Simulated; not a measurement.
# SiNiHo, r2SCANh: a self-consistent calculation at fixed positions

Program: an electronic-structure code (development build), plane waves with its own PAW datasets. The cell is a known structure type with other elements put in, at an estimated volume. It was generated, and needn't be a real material.

## Input

Lengths are in Å, energies in eV and positions fractional. Keys for the starting density, mixing and convergence are left out.

```yaml
crystal:
  lattice:
    - [0.0, 2.905766, 2.905766]
    - [2.905766, 0.0, 2.905766]
    - [2.905766, 2.905766, 0.0]
  atoms:
    - { symbol: Si, position: [0.0, 0.0, 0.0] }
    - { symbol: Ni, position: [0.25, 0.25, 0.25] }
    - { symbol: Ho, position: [0.5, 0.5, 0.5] }
kpoints:
  mp_grid: { grid: [3, 3, 3], shift: [0, 0, 0] }
magnetization:
  spin_polarized: false
scf:
  occupations: { method: gaussian, width: 0.0645 }
hamiltonian:
  pseudopotentials: { kind: paw }
  xc: r2scanh
basis:
  ecutwfc: 500
```

## Result

The hybrid ran on the mesh above. Its free energy and density were then corrected to a 5×5×5 mesh, by adding the change that an r2SCAN run showed between the two meshes.

- Free energy: -17809.3712 eV per cell, -5936.4571 eV per atom (its zero depends on the PAW datasets)
- Valence electrons: 43
- Spin: not polarised

Electrons near each atom are the smooth valence density's integral over a sphere (radii in Å: Si 1.40, Ni 1.38, Ho 1.40). The spheres may overlap, only waves up to 11 Å⁻¹ are summed, and the values aren't ionic charges.

| Atom | Electrons |
|---|---|
| Si 1 | 3.49 |
| Ni 2 | 18.15 |
| Ho 3 | 19.17 |

Long-wave Fourier components of the smooth valence density, as the integral over the cell of the density times exp(-iG·r), in electrons:

| h k l | d, Å | Re | Im |
|---|---|---|---|
| 0 0 1 | 3.355 | -13.1 | -14.4 |
| 0 1 0 | 3.355 | -13.1 | -14.4 |
| 1 0 0 | 3.355 | -13.0 | -14.4 |
| 1 1 1 | 3.355 | -13.0 | 14.4 |
| 0 1 1 | 2.906 | 0.69 | 0.00 |
| 1 0 1 | 2.906 | 0.70 | 0.00 |
| 1 1 0 | 2.906 | 0.71 | 0.00 |
| 0 1 -1 | 2.055 | 20.4 | 0.00 |
| 1 0 -1 | 2.055 | 20.3 | -0.01 |
| 1 1 2 | 2.055 | 20.3 | 0.00 |
| 1 2 1 | 2.055 | 20.3 | 0.00 |
| 1 -1 0 | 2.055 | 20.3 | 0.00 |
| 2 1 1 | 2.055 | 20.3 | 0.01 |
| 0 1 2 | 1.752 | -7.98 | 9.21 |

A later search on this cell and these settings reached a state 38 meV per atom lower, so the state above isn't the ground state. Spin polarisation was switched off, and a magnetic state may lie much lower.
